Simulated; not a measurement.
# Pd4Sb4Te4, a composed functional: a self-consistent calculation at fixed positions

Program: an electronic-structure code (development build), plane waves with its own PAW datasets. The cell matches entry 9012265 of the Crystallography Open Database, at 0.977 times its volume per atom.

## Input

Lengths are in Å, energies in eV and positions fractional. Keys for the starting density, mixing and convergence are left out.

```yaml
crystal:
  lattice:
    - [6.486367, 0.0, 0.0]
    - [0.0, 6.486367, 0.0]
    - [0.0, 0.0, 6.486367]
  atoms:
    - { symbol: Pd, position: [0.99802, 0.99802, 0.99802] }
    - { symbol: Pd, position: [0.50198, 0.00198, 0.49802] }
    - { symbol: Pd, position: [0.49802, 0.50198, 0.00198] }
    - { symbol: Pd, position: [0.00198, 0.49802, 0.50198] }
    - { symbol: Sb, position: [0.62709, 0.62709, 0.62709] }
    - { symbol: Sb, position: [0.87291, 0.37291, 0.12709] }
    - { symbol: Sb, position: [0.12709, 0.87291, 0.37291] }
    - { symbol: Sb, position: [0.37291, 0.12709, 0.87291] }
    - { symbol: Te, position: [0.37278, 0.37278, 0.37278] }
    - { symbol: Te, position: [0.12722, 0.62722, 0.87278] }
    - { symbol: Te, position: [0.87278, 0.12722, 0.62722] }
    - { symbol: Te, position: [0.62722, 0.87278, 0.12722] }
kpoints:
  mp_grid: { grid: [3, 3, 3], shift: [0.0, 0.0, 0.0] }
magnetization:
  spin_polarized: false
scf:
  occupations: { method: fermi_dirac }
  lower_state_search: "off"
hamiltonian:
  pseudopotentials: { kind: paw }
  xc: { exchange: r2scan, correlation: pbesol }
basis:
  ecutwfc: 500
```

## Result

- Free energy: -82030.8420 eV per cell, -6835.9035 eV per atom (its zero depends on the PAW datasets)
- Energy extrapolated to zero smearing: -82030.7528 eV per cell
- Valence electrons: 196
- k-points at the start of the run: 4
- Spin: not polarised

Electrons near each atom are the smooth valence density's integral over a sphere (radii in Å: Pd 1.40, Sb 1.40, Te 1.40). The spheres may overlap, only waves up to 11 Å⁻¹ are summed, and the values aren't ionic charges.

| Atom | Electrons |
|---|---|
| Pd 1 | 17.51 |
| Pd 2 | 17.51 |
| Pd 3 | 17.51 |
| Pd 4 | 17.51 |
| Sb 5 | 13.08 |
| Sb 6 | 13.08 |
| Sb 7 | 13.08 |
| Sb 8 | 13.08 |
| Te 9 | 14.20 |
| Te 10 | 14.20 |
| Te 11 | 14.20 |
| Te 12 | 14.20 |

Long-wave Fourier components of the smooth valence density, as its integral over the cell times exp(-iG·r), in electrons:

| h k l | d, Å | Re | Im |
|---|---|---|---|
| 0 1 1 | 4.587 | 0.00 | 2.30 |
| 0 1 -1 | 4.587 | 0.00 | 2.30 |
| 1 0 1 | 4.587 | 0.00 | 2.30 |
| 1 0 -1 | 4.587 | 0.00 | -2.30 |
| 1 1 0 | 4.587 | 0.00 | 2.30 |
| 1 -1 0 | 4.587 | 0.00 | 2.30 |
| 1 1 1 | 3.745 | 25.0 | 1.09 |
| 1 1 -1 | 3.745 | 25.0 | -1.09 |
| 1 -1 1 | 3.745 | 25.0 | -1.09 |
| 1 -1 -1 | 3.745 | 25.0 | 1.09 |
| 0 0 2 | 3.243 | 47.4 | 0.00 |
| 0 2 0 | 3.243 | 47.4 | 0.00 |
| 2 0 0 | 3.243 | 47.4 | 0.00 |
| 0 1 2 | 2.901 | 0.00 | -0.35 |

This state isn't known to be the ground state.
